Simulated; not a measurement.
# I6Sb2, r2SCAN: a self-consistent calculation at fixed positions

Program: an electronic-structure code (development build), plane waves with its own PAW datasets. The cell is a known structure type with other elements put in, at an estimated volume. It was generated, and needn't be a real material.

## Input

Lengths are in Å, energies in eV and positions fractional. Keys for the starting density, mixing and convergence are left out.

```yaml
crystal:
  lattice:
    - [7.319525, 0.0, 0.0]
    - [-3.659762, 6.338895, 0.0]
    - [-3.659762, 2.112965, 7.586676]
  atoms:
    - { symbol: I, position: [0.40607, 0.24044, 0.25734] }
    - { symbol: I, position: [0.75956, 0.90829, 0.25734] }
    - { symbol: I, position: [0.09171, 0.59393, 0.25734] }
    - { symbol: I, position: [0.59393, 0.75956, 0.74266] }
    - { symbol: I, position: [0.24044, 0.09171, 0.74266] }
    - { symbol: I, position: [0.90829, 0.40607, 0.74266] }
    - { symbol: Sb, position: [0.05252, 0.94748, 0.15756] }
    - { symbol: Sb, position: [0.94748, 0.05252, 0.84244] }
kpoints:
  mp_grid: { grid: [3, 3, 3], shift: [0.0, 0.0, 0.5] }
magnetization:
  spin_polarized: false
scf:
  occupations: { method: fermi_dirac }
  lower_state_search: "off"
hamiltonian:
  pseudopotentials: { kind: paw }
  xc: r2scan
basis:
  ecutwfc: 500
```

## Result

- Free energy: -58162.0567 eV per cell, -7270.2571 eV per atom (its zero depends on the PAW datasets)
- Energy extrapolated to zero smearing: -58162.0190 eV per cell
- Valence electrons: 132
- k-points at the start of the run: 6
- Spin: not polarised

Electrons near each atom are the smooth valence density's integral over a sphere (radii in Å: I 1.40, Sb 1.40). The spheres may overlap, only waves up to 11 Å⁻¹ are summed, and the values aren't ionic charges.

| Atom | Electrons |
|---|---|
| I 1 | 15.20 |
| I 2 | 15.20 |
| I 3 | 15.20 |
| I 4 | 15.20 |
| I 5 | 15.20 |
| I 6 | 15.20 |
| Sb 7 | 13.68 |
| Sb 8 | 13.68 |

Long-wave Fourier components of the smooth valence density, as its integral over the cell times exp(-iG·r), in electrons:

| h k l | d, Å | Re | Im |
|---|---|---|---|
| 0 0 1 | 7.587 | 10.5 | 0.00 |
| 0 1 0 | 6.106 | 26.0 | 0.00 |
| 1 -1 -1 | 6.106 | 26.0 | 0.00 |
| 1 0 0 | 6.106 | 26.0 | 0.00 |
| 0 1 1 | 5.538 | 22.3 | 0.00 |
| 1 0 -1 | 5.538 | 22.3 | 0.00 |
| 1 -1 0 | 5.538 | 22.3 | 0.00 |
| 0 1 -1 | 4.234 | 2.72 | 0.00 |
| 1 -1 -2 | 4.234 | 2.72 | 0.00 |
| 1 0 1 | 4.234 | 2.72 | 0.00 |
| 0 0 2 | 3.793 | -79.9 | 0.00 |
| 1 0 -2 | 3.697 | -3.49 | 0.00 |
| 0 1 2 | 3.697 | -3.49 | 0.00 |
| 1 -1 1 | 3.697 | -3.49 | 0.00 |

This state isn't known to be the ground state.
